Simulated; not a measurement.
# Sn4Cu4La2, a composed functional: a self-consistent calculation at fixed positions

Program: an electronic-structure code (development build), plane waves with its own PAW datasets. The cell matches entry 1524265 of the Crystallography Open Database, at 0.986 times its volume per atom.

## Input

Lengths are in Å, energies in eV and positions fractional. Keys for the starting density, mixing and convergence are left out.

```yaml
crystal:
  lattice:
    - [4.44326, 0.0, 0.0]
    - [0.0, 4.44326, 0.0]
    - [0.0, 0.0, 10.460174]
  atoms:
    - { symbol: Sn, position: [0.0, 0.5, 0.8785] }
    - { symbol: Sn, position: [0.5, 0.0, 0.1215] }
    - { symbol: Cu, position: [0.0, 0.5, 0.6303] }
    - { symbol: Cu, position: [0.5, 0.0, 0.3697] }
    - { symbol: La, position: [0.0, 0.5, 0.239] }
    - { symbol: La, position: [0.5, 0.0, 0.761] }
    - { symbol: Sn, position: [0.0, 0.0, 0.5] }
    - { symbol: Sn, position: [0.5, 0.5, 0.5] }
    - { symbol: Cu, position: [0.0, 0.0, 0.0] }
    - { symbol: Cu, position: [0.5, 0.5, 0.0] }
kpoints:
  mp_grid: { grid: [4, 4, 2], shift: [0.5, 0.5, 0.5] }
magnetization:
  spin_polarized: false
scf:
  occupations: { method: gaussian, width: 0.0392 }
  lower_state_search: "off"
hamiltonian:
  pseudopotentials: { kind: paw }
  xc: { exchange: r2scan, correlation: pbe }
basis:
  ecutwfc: 500
```

## Result

- Free energy: -63208.2882 eV per cell, -6320.8288 eV per atom (its zero depends on the PAW datasets)
- Energy extrapolated to zero smearing: -63208.2827 eV per cell
- Valence electrons: 154
- k-points at the start of the run: 3
- Spin: not polarised

Electrons near each atom are the smooth valence density's integral over a sphere (radii in Å: Sn 1.40, Cu 1.40, La 1.40). The spheres may overlap, only waves up to 11 Å⁻¹ are summed, and the values aren't ionic charges.

| Atom | Electrons |
|---|---|
| Sn 1 | 12.52 |
| Sn 2 | 12.52 |
| Cu 3 | 18.76 |
| Cu 4 | 18.76 |
| La 5 | 8.16 |
| La 6 | 8.16 |
| Sn 7 | 12.44 |
| Sn 8 | 12.44 |
| Cu 9 | 18.74 |
| Cu 10 | 18.74 |

Long-wave Fourier components of the smooth valence density, as its integral over the cell times exp(-iG·r), in electrons:

| h k l | d, Å | Re | Im |
|---|---|---|---|
| 0 0 1 | 10.460 | 5.80 | 0.00 |
| 0 0 2 | 5.230 | 41.1 | 0.00 |
| 0 1 1 | 4.090 | 0.00 | -26.0 |
| 0 1 -1 | 4.090 | 0.00 | 26.0 |
| 1 0 1 | 4.090 | 0.00 | 26.0 |
| 1 0 -1 | 4.090 | 0.00 | -26.0 |
| 0 0 3 | 3.487 | 22.5 | 0.00 |
| 0 1 2 | 3.386 | 0.00 | 14.0 |
| 0 1 -2 | 3.386 | 0.00 | -14.0 |
| 1 0 2 | 3.386 | 0.00 | -14.0 |
| 1 0 -2 | 3.386 | 0.00 | 14.0 |
| 1 1 0 | 3.142 | -8.29 | 0.00 |
| 1 -1 0 | 3.142 | -8.29 | 0.00 |
| 1 1 1 | 3.009 | 20.4 | 0.00 |

This state isn't known to be the ground state.
